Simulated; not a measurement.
# Ca2H4O8, PBE: a self-consistent calculation at fixed positions

Program: an electronic-structure code (development build), plane waves with its own PAW datasets. The cell is a known structure type with other elements put in, then strained and with its atoms displaced. It was generated, and needn't be a real material.

## Input

Lengths are in Å, energies in eV and positions fractional. Keys for the starting density, mixing and convergence are left out.

```yaml
crystal:
  lattice:
    - [5.816419, 0.030311, -0.035053]
    - [-1.944312, 5.3641, -0.01563]
    - [-0.514839, -1.333457, 7.225582]
  atoms:
    - { symbol: Ca, position: [0.112671, 0.982087, 0.253164] }
    - { symbol: Ca, position: [0.883502, 0.997755, 0.742208] }
    - { symbol: H, position: [0.289628, 0.738538, 0.047249] }
    - { symbol: H, position: [0.703907, 0.279585, 0.959991] }
    - { symbol: H, position: [0.741054, 0.763797, 0.411143] }
    - { symbol: H, position: [0.250618, 0.23036, 0.573451] }
    - { symbol: O, position: [0.803807, 0.802741, 0.034479] }
    - { symbol: O, position: [0.171943, 0.191164, 0.961969] }
    - { symbol: O, position: [0.982066, 0.288408, 0.288822] }
    - { symbol: O, position: [0.009793, 0.705544, 0.715761] }
    - { symbol: O, position: [0.47901, 0.24153, 0.257499] }
    - { symbol: O, position: [0.520009, 0.769826, 0.73487] }
    - { symbol: O, position: [0.265991, 0.754689, 0.423418] }
    - { symbol: O, position: [0.787667, 0.25778, 0.599491] }
kpoints:
  mp_grid: { grid: [4, 4, 3], shift: [0.0, 0.5, 0.0] }
magnetization:
  spin_polarized: false
scf:
  occupations: { method: fermi_dirac }
  lower_state_search: "off"
hamiltonian:
  pseudopotentials: { kind: paw }
  xc: pbe
basis:
  ecutwfc: 420
```

## Result

- Free energy: -8198.1879 eV per cell, -585.5848 eV per atom (its zero depends on the PAW datasets)
- Energy extrapolated to zero smearing: -8197.8055 eV per cell
- Valence electrons: 72
- k-points at the start of the run: 24
- Spin: not polarised

Electrons near each atom are the smooth valence density's integral over a sphere (radii in Å: Ca 1.40, H 0.66, O 0.95). The spheres may overlap, only waves up to 11 Å⁻¹ are summed, and the values aren't ionic charges.

| Atom | Electrons |
|---|---|
| Ca 1 | 8.86 |
| Ca 2 | 9.11 |
| H 3 | 0.35 |
| H 4 | 0.33 |
| H 5 | 0.40 |
| H 6 | 0.39 |
| O 7 | 5.25 |
| O 8 | 5.26 |
| O 9 | 5.19 |
| O 10 | 5.21 |
| O 11 | 5.19 |
| O 12 | 5.20 |
| O 13 | 5.16 |
| O 14 | 5.19 |

Long-wave Fourier components of the smooth valence density, as its integral over the cell times exp(-iG·r), in electrons:

| h k l | d, Å | Re | Im |
|---|---|---|---|
| 0 0 1 | 7.215 | -2.42 | 0.73 |
| 1 0 0 | 5.428 | 16.6 | 0.59 |
| 0 1 0 | 5.280 | 17.4 | 0.99 |
| 1 -1 0 | 4.702 | 7.88 | 1.36 |
| 0 1 -1 | 4.698 | 14.3 | -0.44 |
| 1 0 -1 | 4.652 | 14.4 | -0.60 |
| 1 0 1 | 4.079 | -11.1 | 1.71 |
| 1 -1 1 | 4.029 | 5.72 | -1.41 |
| 0 1 1 | 3.927 | -7.12 | -0.27 |
| 1 -1 -1 | 3.856 | 26.7 | -0.74 |
| 0 0 2 | 3.608 | -16.6 | -0.99 |
| 0 1 -2 | 3.276 | -8.54 | 0.47 |
| 1 1 0 | 3.255 | 8.13 | -1.88 |
| 1 0 -2 | 3.213 | -15.6 | -0.56 |

This state isn't known to be the ground state.
